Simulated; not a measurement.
# ReMn4Al8, a composed functional: a self-consistent calculation at fixed positions

Program: an electronic-structure code (development build), plane waves with its own PAW datasets. The cell is a known structure type with other elements put in, then strained and with its atoms displaced. It was generated, and needn't be a real material.

## Input

Lengths are in Å, energies in eV and positions fractional. Keys for the starting density, mixing and convergence are left out.

```yaml
crystal:
  lattice:
    - [-0.028849, 0.040792, 5.152648]
    - [4.374653, -4.364771, 2.515984]
    - [4.387187, 4.348456, -2.565977]
  atoms:
    - { symbol: Re, position: [0.980699, 0.006392, 0.976729] }
    - { symbol: Mn, position: [0.475256, 0.00385, 0.492153] }
    - { symbol: Mn, position: [0.503573, 0.499139, 0.01505] }
    - { symbol: Mn, position: [0.988893, 0.007761, 0.502455] }
    - { symbol: Mn, position: [0.008624, 0.485998, 0.999539] }
    - { symbol: Al, position: [0.499926, 0.782423, 0.781754] }
    - { symbol: Al, position: [0.284064, 0.231763, 0.792669] }
    - { symbol: Al, position: [0.494787, 0.21468, 0.20741] }
    - { symbol: Al, position: [0.739679, 0.782584, 0.218137] }
    - { symbol: Al, position: [0.007903, 0.332222, 0.327718] }
    - { symbol: Al, position: [0.336258, 0.661427, 0.319343] }
    - { symbol: Al, position: [0.016146, 0.669247, 0.652798] }
    - { symbol: Al, position: [0.659879, 0.339501, 0.660105] }
kpoints:
  mp_grid: { grid: [4, 3, 3], shift: [0.0, 0.0, 0.0] }
magnetization:
  spin_polarized: false
scf:
  occupations: { method: fermi_dirac }
  lower_state_search: "off"
hamiltonian:
  pseudopotentials: { kind: paw }
  xc: { exchange: r2scan, correlation: pbesol }
basis:
  ecutwfc: 500
```

## Result

- Free energy: -30861.5586 eV per cell, -2373.9660 eV per atom (its zero depends on the PAW datasets)
- Energy extrapolated to zero smearing: -30861.3981 eV per cell
- Valence electrons: 99
- k-points at the start of the run: 19
- Spin: not polarised

Electrons near each atom are the smooth valence density's integral over a sphere (radii in Å: Re 1.40, Mn 1.40, Al 1.40). The spheres may overlap, only waves up to 11 Å⁻¹ are summed, and the values aren't ionic charges.

| Atom | Electrons |
|---|---|
| Re 1 | 13.17 |
| Mn 2 | 14.71 |
| Mn 3 | 14.84 |
| Mn 4 | 14.76 |
| Mn 5 | 14.82 |
| Al 6 | 2.27 |
| Al 7 | 2.38 |
| Al 8 | 2.42 |
| Al 9 | 2.33 |
| Al 10 | 2.23 |
| Al 11 | 2.20 |
| Al 12 | 2.15 |
| Al 13 | 2.17 |

Long-wave Fourier components of the smooth valence density, as its integral over the cell times exp(-iG·r), in electrons:

| h k l | d, Å | Re | Im |
|---|---|---|---|
| 0 1 0 | 6.204 | 10.3 | -2.82 |
| 0 0 1 | 6.181 | 10.6 | -0.11 |
| 1 0 0 | 4.471 | 9.38 | -0.38 |
| 1 0 -1 | 4.463 | 9.07 | -1.48 |
| 1 1 0 | 4.419 | 9.34 | -0.64 |
| 1 1 -1 | 4.409 | 8.98 | 0.18 |
| 0 1 1 | 4.381 | -37.3 | 1.43 |
| 0 1 -1 | 4.377 | -37.5 | -3.24 |
| 1 -1 0 | 3.150 | 8.57 | 1.99 |
| 1 -1 -1 | 3.147 | 8.56 | 2.50 |
| 1 0 1 | 3.128 | 7.76 | 4.43 |
| 1 0 -2 | 3.120 | 8.24 | -3.36 |
| 1 1 1 | 3.111 | 7.75 | 2.33 |
| 0 2 0 | 3.102 | 47.5 | -0.13 |

This state isn't known to be the ground state.
